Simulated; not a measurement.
# Ho2Ni4, a composed functional: a self-consistent calculation at fixed positions

Program: an electronic-structure code (development build), plane waves with its own PAW datasets. The cell is a slab in vacuum. It was generated, and needn't be a real material.

## Input

Lengths are in Å, energies in eV and positions fractional. Keys for the starting density, mixing and convergence are left out.

```yaml
crystal:
  lattice:
    - [5.102244, 0.0, 0.0]
    - [-2.536062, 4.499196, 0.0]
    - [0.0, 0.0, 12.428936]
  atoms:
    - { symbol: Ho, position: [0.164823, 0.805807, 0.195748] }
    - { symbol: Ho, position: [0.541552, 0.488041, 0.273835] }
    - { symbol: Ni, position: [0.720392, 0.813016, 0.05831] }
    - { symbol: Ni, position: [0.210116, 0.3372, 0.070185] }
    - { symbol: Ni, position: [0.893034, 0.193584, 0.240471] }
    - { symbol: Ni, position: [0.662025, 0.317008, 0.050989] }
kpoints:
  mp_grid: { grid: [4, 4, 1], shift: [0.0, 0.0, 0.0] }
magnetization:
  spin_polarized: false
scf:
  occupations: { method: cold, width: 0.0473 }
  lower_state_search: "off"
hamiltonian:
  pseudopotentials: { kind: paw }
  xc:
    exchange: { pbe: { weight: 1.0, kappa: 1.132, mu: 0.2477 } }
    correlation: pbesol
basis:
  ecutwfc: 420
```

## Result

- Free energy: -46181.2672 eV per cell, -7696.8779 eV per atom (its zero depends on the PAW datasets)
- Energy extrapolated to zero smearing: -46181.2677 eV per cell
- Valence electrons: 114
- k-points at the start of the run: 10
- Spin: not polarised

Electrons near each atom are the smooth valence density's integral over a sphere (radii in Å: Ho 1.40, Ni 1.38). The spheres may overlap, only waves up to 11 Å⁻¹ are summed, and the values aren't ionic charges.

| Atom | Electrons |
|---|---|
| Ho 1 | 19.04 |
| Ho 2 | 19.04 |
| Ni 3 | 17.35 |
| Ni 4 | 17.44 |
| Ni 5 | 17.42 |
| Ni 6 | 17.33 |

Long-wave Fourier components of the smooth valence density, as its integral over the cell times exp(-iG·r), in electrons:

| h k l | d, Å | Re | Im |
|---|---|---|---|
| 0 0 1 | 12.429 | 54.2 | -76.3 |
| 0 0 2 | 6.215 | -12.3 | -42.5 |
| 0 1 0 | 4.499 | -14.0 | -13.7 |
| 1 0 0 | 4.445 | -2.40 | 13.3 |
| 1 -1 0 | 4.432 | 15.5 | 3.48 |
| 0 1 1 | 4.231 | -9.56 | 1.29 |
| 0 1 -1 | 4.231 | 3.11 | -16.2 |
| 1 0 1 | 4.185 | 2.67 | 5.84 |
| 1 0 -1 | 4.185 | -5.02 | 10.8 |
| 1 -1 1 | 4.175 | 8.93 | -4.01 |
| 1 -1 -1 | 4.175 | 6.35 | 10.3 |
| 0 0 3 | 4.143 | 9.73 | -2.94 |
| 0 1 2 | 3.644 | -0.95 | -7.38 |
| 0 1 -2 | 3.644 | 0.88 | -2.33 |

This state isn't known to be the ground state.
